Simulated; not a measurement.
# K2Ni2O6, r2SCAN +U: a self-consistent calculation at fixed positions

Program: an electronic-structure code (development build), plane waves with its own PAW datasets. The cell is a known structure type with other elements put in, at an estimated volume. It was generated, and needn't be a real material.

## Input

Lengths are in Å, energies in eV and positions fractional. Keys for the starting density, mixing and convergence are left out.

```yaml
crystal:
  lattice:
    - [4.0105, 3.95347917, 0.0]
    - [-0.00703143, 3.95347917, 3.98177134]
    - [4.00346857, 0.0, 3.98177134]
  atoms:
    - { symbol: K, position: [0.00085, 0.99915, 0.89915], spin: 0.0 }
    - { symbol: K, position: [0.50085, 0.49915, 0.39915], spin: 0.0 }
    - { symbol: Ni, position: [0.26785, 0.23215, 0.14815], spin: 2.0 }
    - { symbol: Ni, position: [0.76785, 0.73215, 0.64815], spin: 2.0 }
    - { symbol: O, position: [0.49015, 0.50985, 0.88315], spin: 0.0 }
    - { symbol: O, position: [0.99015, 0.00985, 0.38315], spin: 0.0 }
    - { symbol: O, position: [0.49305, 0.00695, 0.88905], spin: 0.0 }
    - { symbol: O, position: [0.99305, 0.50695, 0.38905], spin: 0.0 }
    - { symbol: O, position: [0.48995, 0.01005, 0.38695], spin: 0.0 }
    - { symbol: O, position: [0.98995, 0.51005, 0.88695], spin: 0.0 }
kpoints:
  mp_grid: { grid: [4, 4, 4], shift: [0.5, 0.0, 0.5] }
magnetization:
  spin_polarized: true
scf:
  occupations: { method: methfessel_paxton, width: 0.0627 }
hamiltonian:
  pseudopotentials: { kind: paw }
  xc: r2scan
  hubbard:
    projectors: all-electron-ortho-atomic
    sites: [{ species: Ni, l: d, u_eff: 6.95 }]
basis:
  ecutwfc: 500
```

## Result

- Free energy: -18174.0570 eV per cell, -1817.4057 eV per atom (its zero depends on the PAW datasets)
- Energy extrapolated to zero smearing: -18174.0568 eV per cell
- Valence electrons: 90
- k-points at the start of the run: 32 (the crystal's symmetry wasn't imposed)
- Spin: collinear
- Total spin moment of the cell: about -2.0 μB

Electrons near each atom are the smooth valence density's integral over a sphere (radii in Å: K 1.40, Ni 1.38, O 0.95). The spheres may overlap, only waves up to 11 Å⁻¹ are summed, and the values aren't ionic charges. The spin moments are the program's own, from other spheres that don't overlap.

| Atom | Electrons | Spin moment, μB |
|---|---|---|
| K 1 | 7.90 | 0.01 |
| K 2 | 7.88 | -0.01 |
| Ni 3 | 17.97 | 1.51 |
| Ni 4 | 17.97 | 1.51 |
| O 5 | 5.49 | -0.76 |
| O 6 | 5.49 | -0.77 |
| O 7 | 5.48 | -0.78 |
| O 8 | 5.48 | -0.78 |
| O 9 | 5.47 | -0.83 |
| O 10 | 5.47 | -0.83 |

Long-wave Fourier components of the smooth valence density, as its integral over the cell times exp(-iG·r), in electrons:

| h k l | d, Å | Re | Im |
|---|---|---|---|
| 1 0 0 | 4.600 | 0.10 | 0.00 |
| 0 1 0 | 4.600 | 0.10 | 0.00 |
| 0 0 1 | 4.595 | 0.07 | 0.06 |
| 1 1 1 | 4.595 | 0.07 | 0.06 |
| 1 0 1 | 4.011 | -22.9 | -14.7 |
| 0 1 1 | 3.982 | -19.6 | -19.1 |
| 1 1 0 | 3.954 | -27.3 | 0.00 |
| 1 -1 0 | 2.828 | 26.6 | -6.67 |
| 1 1 2 | 2.823 | 8.45 | 25.8 |
| 0 1 -1 | 2.816 | 24.4 | -12.4 |
| 2 1 1 | 2.816 | 24.4 | 12.4 |
| 1 0 -1 | 2.805 | 19.8 | -17.9 |
| 1 2 1 | 2.805 | 19.8 | 17.9 |
| 1 -1 -1 | 2.402 | -0.12 | 0.08 |

This state isn't known to be the ground state.
